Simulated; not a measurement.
# EuIrAl4Si2B, a composed functional: a self-consistent calculation at fixed positions

Program: an electronic-structure code (development build), plane waves with its own PAW datasets. The cell is a crystal's, with a point defect. It was generated, and needn't be a real material.

## Input

Lengths are in Å, energies in eV and positions fractional. Keys for the starting density, mixing and convergence are left out.

```yaml
crystal:
  lattice:
    - [4.299076, 0.005663, 0.043929]
    - [0.005663, 4.290749, 0.062832]
    - [0.086612, 0.123882, 8.417058]
  atoms:
    - { symbol: Eu, position: [0.009482, 0.02155, 0.495457] }
    - { symbol: Ir, position: [0.004782, 0.004195, 0.998899] }
    - { symbol: Al, position: [0.991976, 0.518916, 0.165563] }
    - { symbol: Al, position: [0.51807, 0.004446, 0.16961] }
    - { symbol: Al, position: [0.002367, 0.515344, 0.833227] }
    - { symbol: Al, position: [0.520873, 0.002995, 0.835977] }
    - { symbol: Si, position: [0.509305, 0.488252, 0.363131] }
    - { symbol: Si, position: [0.506511, 0.497372, 0.6488] }
    - { symbol: B, position: [0.375869, 0.481222, 0.014392] }
kpoints:
  mp_grid: { grid: [4, 4, 2], shift: [0.5, 0.0, 0.0] }
magnetization:
  spin_polarized: false
scf:
  occupations: { method: fermi_dirac }
  lower_state_search: "off"
hamiltonian:
  pseudopotentials: { kind: paw }
  xc: { exchange: { slater: 0.61, rpbe: 0.39 }, correlation: pbesol }
basis:
  ecutwfc: 420
```

## Result

- Free energy: -23796.7234 eV per cell, -2644.0804 eV per atom (its zero depends on the PAW datasets)
- Energy extrapolated to zero smearing: -23796.2853 eV per cell
- Valence electrons: 57
- k-points at the start of the run: 16
- Spin: not polarised

Electrons near each atom are the smooth valence density's integral over a sphere (radii in Å: Eu 1.40, Ir 1.40, Al 1.40, Si 1.40, B 1.15). The spheres may overlap, only waves up to 11 Å⁻¹ are summed, and the values aren't ionic charges.

| Atom | Electrons |
|---|---|
| Eu 1 | 14.71 |
| Ir 2 | 16.26 |
| Al 3 | 2.41 |
| Al 4 | 2.22 |
| Al 5 | 2.32 |
| Al 6 | 2.24 |
| Si 7 | 3.34 |
| Si 8 | 3.35 |
| B 9 | 2.56 |

Long-wave Fourier components of the smooth valence density, as its integral over the cell times exp(-iG·r), in electrons:

| h k l | d, Å | Re | Im |
|---|---|---|---|
| 0 0 1 | 8.413 | 3.69 | -0.45 |
| 1 0 0 | 4.298 | 19.6 | -1.93 |
| 0 1 0 | 4.289 | 18.9 | -2.24 |
| 0 0 2 | 4.207 | 23.6 | 0.64 |
| 0 1 1 | 3.868 | 1.05 | 1.09 |
| 1 0 1 | 3.860 | 1.59 | -1.06 |
| 1 0 -1 | 3.796 | 1.68 | -0.66 |
| 0 1 -1 | 3.777 | 1.25 | 1.43 |
| 0 1 2 | 3.048 | 19.0 | -0.79 |
| 1 1 0 | 3.039 | 20.6 | -1.06 |
| 1 0 2 | 3.038 | 19.2 | -1.03 |
| 1 -1 0 | 3.033 | 20.9 | 1.34 |
| 1 0 -2 | 2.976 | 19.1 | -2.61 |
| 0 1 -2 | 2.960 | 18.2 | -2.62 |

This state isn't known to be the ground state.
